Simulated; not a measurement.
# Lu3Zn4Mn3N, PBE: a self-consistent calculation at fixed positions

Program: an electronic-structure code (development build), plane waves with its own PAW datasets. The cell is a stack of two films. It was generated, and needn't be a real material.

## Input

Lengths are in Å, energies in eV and positions fractional. Keys for the starting density, mixing and convergence are left out.

```yaml
crystal:
  lattice:
    - [3.738974, 0.003239, 0.021827]
    - [0.003873, 4.51851, 0.023573]
    - [0.071989, 0.06503, 12.291426]
  atoms:
    - { symbol: Lu, position: [0.606057, 0.383475, 0.105152] }
    - { symbol: Lu, position: [0.609606, 0.896, 0.323622] }
    - { symbol: Lu, position: [0.622727, 0.401462, 0.527777] }
    - { symbol: Zn, position: [0.116125, 0.880876, 0.109188] }
    - { symbol: Zn, position: [0.10513, 0.38635, 0.321666] }
    - { symbol: Zn, position: [0.115944, 0.895814, 0.536211] }
    - { symbol: Mn, position: [0.030811, 0.772362, 0.913674] }
    - { symbol: Mn, position: [0.544997, 0.263373, 0.911372] }
    - { symbol: Mn, position: [0.515683, 0.741823, 0.760599] }
    - { symbol: Zn, position: [0.062932, 0.264359, 0.759297] }
    - { symbol: "N", position: [0.547486, 0.754417, 0.911671] }
kpoints:
  mp_grid: { grid: [5, 4, 2], shift: [0.0, 0.5, 0.0] }
magnetization:
  spin_polarized: false
scf:
  occupations: { method: fermi_dirac }
  lower_state_search: "off"
hamiltonian:
  pseudopotentials: { kind: paw }
  xc: pbe
basis:
  ecutwfc: 420
```

## Result

- Free energy: -69551.8002 eV per cell, -6322.8909 eV per atom (its zero depends on the PAW datasets)
- Energy extrapolated to zero smearing: -69551.5377 eV per cell
- Valence electrons: 173
- k-points at the start of the run: 20
- Spin: not polarised

Electrons near each atom are the smooth valence density's integral over a sphere (radii in Å: Lu 1.40, Zn 1.40, Mn 1.40, N 1.02). The spheres may overlap, only waves up to 11 Å⁻¹ are summed, and the values aren't ionic charges.

| Atom | Electrons |
|---|---|
| Lu 1 | 22.94 |
| Lu 2 | 22.84 |
| Lu 3 | 22.79 |
| Zn 4 | 11.29 |
| Zn 5 | 11.27 |
| Zn 6 | 11.19 |
| Mn 7 | 15.08 |
| Mn 8 | 14.42 |
| Mn 9 | 14.50 |
| Zn 10 | 11.13 |
| N 11 | 5.00 |

Long-wave Fourier components of the smooth valence density, as its integral over the cell times exp(-iG·r), in electrons:

| h k l | d, Å | Re | Im |
|---|---|---|---|
| 0 0 1 | 12.290 | 7.75 | -3.60 |
| 0 0 2 | 6.145 | 8.36 | 13.0 |
| 0 1 0 | 4.518 | -8.77 | -0.29 |
| 0 1 1 | 4.255 | -3.62 | -3.95 |
| 0 1 -1 | 4.226 | 1.57 | 6.41 |
| 0 0 3 | 4.097 | -14.6 | 1.64 |
| 1 0 0 | 3.739 | -28.5 | 18.7 |
| 0 1 2 | 3.659 | -28.2 | 5.43 |
| 0 1 -2 | 3.622 | 2.46 | -26.4 |
| 1 0 1 | 3.589 | 9.77 | 1.94 |
| 1 0 -1 | 3.565 | -8.74 | -9.30 |
| 1 0 2 | 3.211 | -2.51 | 7.38 |
| 1 0 -2 | 3.178 | -3.00 | 7.90 |
| 0 0 4 | 3.073 | -7.10 | -39.6 |

This state isn't known to be the ground state.
